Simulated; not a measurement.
# HgRu, PBE: a self-consistent calculation at fixed positions

Program: an electronic-structure code (development build), plane waves with its own PAW datasets. The cell is a known structure type with other elements put in, then strained and with its atoms displaced. It was generated, and needn't be a real material.

## Input

Lengths are in Å, energies in eV and positions fractional. Keys for the starting density, mixing and convergence are left out.

```yaml
crystal:
  lattice:
    - [3.373948, -0.006435, 0.010569]
    - [-0.006435, 3.37867, 0.028662]
    - [0.010569, 0.028662, 3.349035]
  atoms:
    - { symbol: Hg, position: [0.596128, 0.485826, 0.532437] }
    - { symbol: Ru, position: [0.978948, 0.97387, 0.055381] }
kpoints:
  mp_grid: { grid: [5, 5, 5], shift: [0.5, 0.5, 0.0] }
magnetization:
  spin_polarized: false
scf:
  occupations: { method: fermi_dirac }
  lower_state_search: "off"
hamiltonian:
  pseudopotentials: { kind: paw }
  xc: pbe
basis:
  ecutwfc: 420
```

## Result

- Free energy: -19690.1551 eV per cell, -9845.0776 eV per atom (its zero depends on the PAW datasets)
- Energy extrapolated to zero smearing: -19690.0791 eV per cell
- Valence electrons: 36
- k-points at the start of the run: 63
- Spin: not polarised

Electrons near each atom are the smooth valence density's integral over a sphere (radii in Å: Hg 1.40, Ru 1.40). The spheres may overlap, only waves up to 11 Å⁻¹ are summed, and the values aren't ionic charges.

| Atom | Electrons |
|---|---|
| Hg 1 | 18.72 |
| Ru 2 | 14.85 |

Long-wave Fourier components of the smooth valence density, as its integral over the cell times exp(-iG·r), in electrons:

| h k l | d, Å | Re | Im |
|---|---|---|---|
| 0 1 0 | 3.378 | -3.11 | 0.53 |
| 1 0 0 | 3.374 | -0.70 | 9.19 |
| 0 0 1 | 3.349 | -3.36 | -0.87 |
| 0 1 1 | 2.399 | 17.3 | -2.52 |
| 1 -1 0 | 2.392 | 15.1 | -6.56 |
| 1 0 1 | 2.384 | 14.1 | -8.73 |
| 1 1 0 | 2.383 | 15.7 | -2.67 |
| 1 0 -1 | 2.369 | 15.6 | -0.38 |
| 0 1 -1 | 2.358 | 15.8 | 6.42 |
| 1 1 1 | 1.957 | -0.03 | 4.64 |
| 1 -1 -1 | 1.953 | -1.27 | 5.25 |
| 1 -1 1 | 1.939 | 0.53 | 3.71 |
| 1 1 -1 | 1.926 | -2.58 | 5.50 |
| 0 2 0 | 1.689 | 9.60 | 2.37 |

This state isn't known to be the ground state.
